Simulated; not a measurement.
# GdCuGa3, PBE: a self-consistent calculation at fixed positions

Program: an electronic-structure code (development build), plane waves with its own PAW datasets. The cell is strained, with displaced atoms. It was generated, and needn't be a real material.

## Input

Lengths are in Å, energies in eV and positions fractional. Keys for the starting density, mixing and convergence are left out.

```yaml
crystal:
  lattice:
    - [0.016336, 4.227312, -0.011633]
    - [4.352822, 0.016336, 0.113448]
    - [2.039531, 2.136698, -5.287463]
  atoms:
    - { symbol: Gd, position: [0.124011, 0.119685, 0.755765] }
    - { symbol: Cu, position: [0.509224, 0.523699, 0.960983] }
    - { symbol: Ga, position: [0.872629, 0.350839, 0.264763] }
    - { symbol: Ga, position: [0.383591, 0.877183, 0.260051] }
    - { symbol: Ga, position: [0.719402, 0.73293, 0.544932] }
kpoints:
  mp_grid: { grid: [5, 5, 4], shift: [0.5, 0.0, 0.0] }
magnetization:
  spin_polarized: true
scf:
  occupations: { method: fermi_dirac }
hamiltonian:
  pseudopotentials: { kind: paw }
  xc: pbe
basis:
  ecutwfc: 420
```

## Result

- Free energy: -27308.5562 eV per cell, -5461.7112 eV per atom (its zero depends on the PAW datasets)
- Energy extrapolated to zero smearing: -27308.5112 eV per cell
- Valence electrons: 76
- k-points at the start of the run: 51
- Spin: collinear
- Total spin moment of the cell: about 7.0 μB

Electrons near each atom are the smooth valence density's integral over a sphere (radii in Å: Gd 1.40, Cu 1.40, Ga 1.40). The spheres may overlap, only waves up to 11 Å⁻¹ are summed, and the values aren't ionic charges. The spin moments are the program's own, from other spheres that don't overlap.

| Atom | Electrons | Spin moment, μB |
|---|---|---|
| Gd 1 | 15.64 | 6.93 |
| Cu 2 | 18.67 | 0.00 |
| Ga 3 | 12.03 | -0.01 |
| Ga 4 | 12.03 | -0.01 |
| Ga 5 | 12.35 | -0.01 |

Long-wave Fourier components of the smooth valence density, as its integral over the cell times exp(-iG·r), in electrons:

| h k l | d, Å | Re | Im |
|---|---|---|---|
| 0 0 1 | 5.333 | 4.66 | -0.63 |
| 0 1 0 | 4.103 | -6.53 | 2.91 |
| 0 1 1 | 3.953 | -9.95 | -3.83 |
| 1 0 1 | 3.938 | -7.31 | -4.42 |
| 1 0 0 | 3.922 | -9.64 | 2.75 |
| 1 1 1 | 3.043 | 16.0 | 1.28 |
| 1 -1 0 | 3.019 | 15.8 | 3.44 |
| 0 1 -1 | 2.827 | -15.2 | -8.74 |
| 1 0 2 | 2.729 | -15.7 | 9.26 |
| 1 0 -1 | 2.713 | -16.2 | -11.1 |
| 0 1 2 | 2.683 | -16.1 | 10.5 |
| 1 1 0 | 2.681 | 6.52 | -31.6 |
| 1 -1 1 | 2.675 | 8.03 | 32.2 |
| 0 0 2 | 2.666 | -6.72 | 5.26 |

This state isn't known to be the ground state.
